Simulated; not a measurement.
# Cu4Cl4SnTiPt, r2SCAN +U: a self-consistent calculation at fixed positions

Program: an electronic-structure code (development build), plane waves with its own PAW datasets. The cell is a stack of two films. It was generated, and needn't be a real material.

## Input

Lengths are in Å, energies in eV and positions fractional. Keys for the starting density, mixing and convergence are left out.

```yaml
crystal:
  lattice:
    - [4.149321, 0.019435, 0.020689]
    - [2.091492, 3.644924, 0.056982]
    - [0.080218, 0.208801, 15.984737]
  atoms:
    - { symbol: Cu, position: [0.914258, 0.492444, 0.06838], spin: 1.0 }
    - { symbol: Cu, position: [0.251061, 0.848015, 0.237903], spin: 1.0 }
    - { symbol: Cu, position: [0.548873, 0.188269, 0.401946], spin: 1.0 }
    - { symbol: Cu, position: [0.942597, 0.485207, 0.580734], spin: 1.0 }
    - { symbol: Cl, position: [0.288771, 0.825956, 0.11141] }
    - { symbol: Cl, position: [0.592246, 0.145672, 0.276148] }
    - { symbol: Cl, position: [0.925498, 0.485901, 0.446838] }
    - { symbol: Cl, position: [0.242006, 0.834411, 0.62063] }
    - { symbol: Sn, position: [0.824089, 0.186849, 0.748218] }
    - { symbol: Ti, position: [0.473224, 0.880558, 0.864335], spin: -1.0 }
    - { symbol: Pt, position: [0.821985, 0.204714, 0.935249] }
kpoints:
  mp_grid: { grid: [5, 5, 2], shift: [0.5, 0.5, 0.0] }
magnetization:
  spin_polarized: true
scf:
  occupations: { method: fermi_dirac }
  lower_state_search: "off"
hamiltonian:
  pseudopotentials: { kind: paw }
  xc: r2scan
  hubbard:
    projectors: all-electron-ortho-atomic
    sites:
      - { species: Cu, l: d, u_eff: 4.04 }
      - { species: Ti, l: d, u_eff: 2.48 }
basis:
  ecutwfc: 500
```

## Result

- Free energy: -51938.0310 eV per cell, -4721.6392 eV per atom (its zero depends on the PAW datasets)
- Energy extrapolated to zero smearing: -51938.0036 eV per cell
- Valence electrons: 148
- k-points at the start of the run: 26
- Spin: collinear
- Total spin moment of the cell: about -2.0 μB

Electrons near each atom are the smooth valence density's integral over a sphere (radii in Å: Cu 1.40, Cl 1.28, Sn 1.40, Ti 1.40, Pt 1.40). The spheres may overlap, only waves up to 11 Å⁻¹ are summed, and the values aren't ionic charges. The spin moments are the program's own, from other spheres that don't overlap.

| Atom | Electrons | Spin moment, μB |
|---|---|---|
| Cu 1 | 18.26 | -0.01 |
| Cu 2 | 18.68 | 0.00 |
| Cu 3 | 18.67 | 0.00 |
| Cu 4 | 18.54 | -0.01 |
| Cl 5 | 6.41 | -0.01 |
| Cl 6 | 6.45 | 0.00 |
| Cl 7 | 6.34 | 0.00 |
| Cl 8 | 6.28 | -0.02 |
| Sn 9 | 12.16 | -0.05 |
| Ti 10 | 10.67 | -1.35 |
| Pt 11 | 17.00 | 0.02 |

Long-wave Fourier components of the smooth valence density, as its integral over the cell times exp(-iG·r), in electrons:

| h k l | d, Å | Re | Im |
|---|---|---|---|
| 0 0 1 | 15.980 | 3.25 | -7.48 |
| 0 0 2 | 7.990 | 7.24 | 1.35 |
| 0 0 3 | 5.327 | 2.52 | 8.91 |
| 0 0 4 | 3.995 | -10.2 | -4.31 |
| 0 1 0 | 3.634 | -0.60 | -15.4 |
| 1 1 0 | 3.618 | 4.17 | -21.3 |
| 1 0 0 | 3.589 | 14.1 | 16.8 |
| 0 1 1 | 3.564 | 16.3 | 2.18 |
| 1 1 1 | 3.545 | 22.6 | -21.6 |
| 0 1 -1 | 3.524 | -4.43 | 12.1 |
| 1 1 -1 | 3.512 | 4.56 | -19.7 |
| 1 0 -1 | 3.505 | 27.8 | -9.01 |
| 1 0 1 | 3.499 | -13.3 | 18.0 |
| 0 1 2 | 3.341 | -7.10 | 16.0 |

This state isn't known to be the ground state.
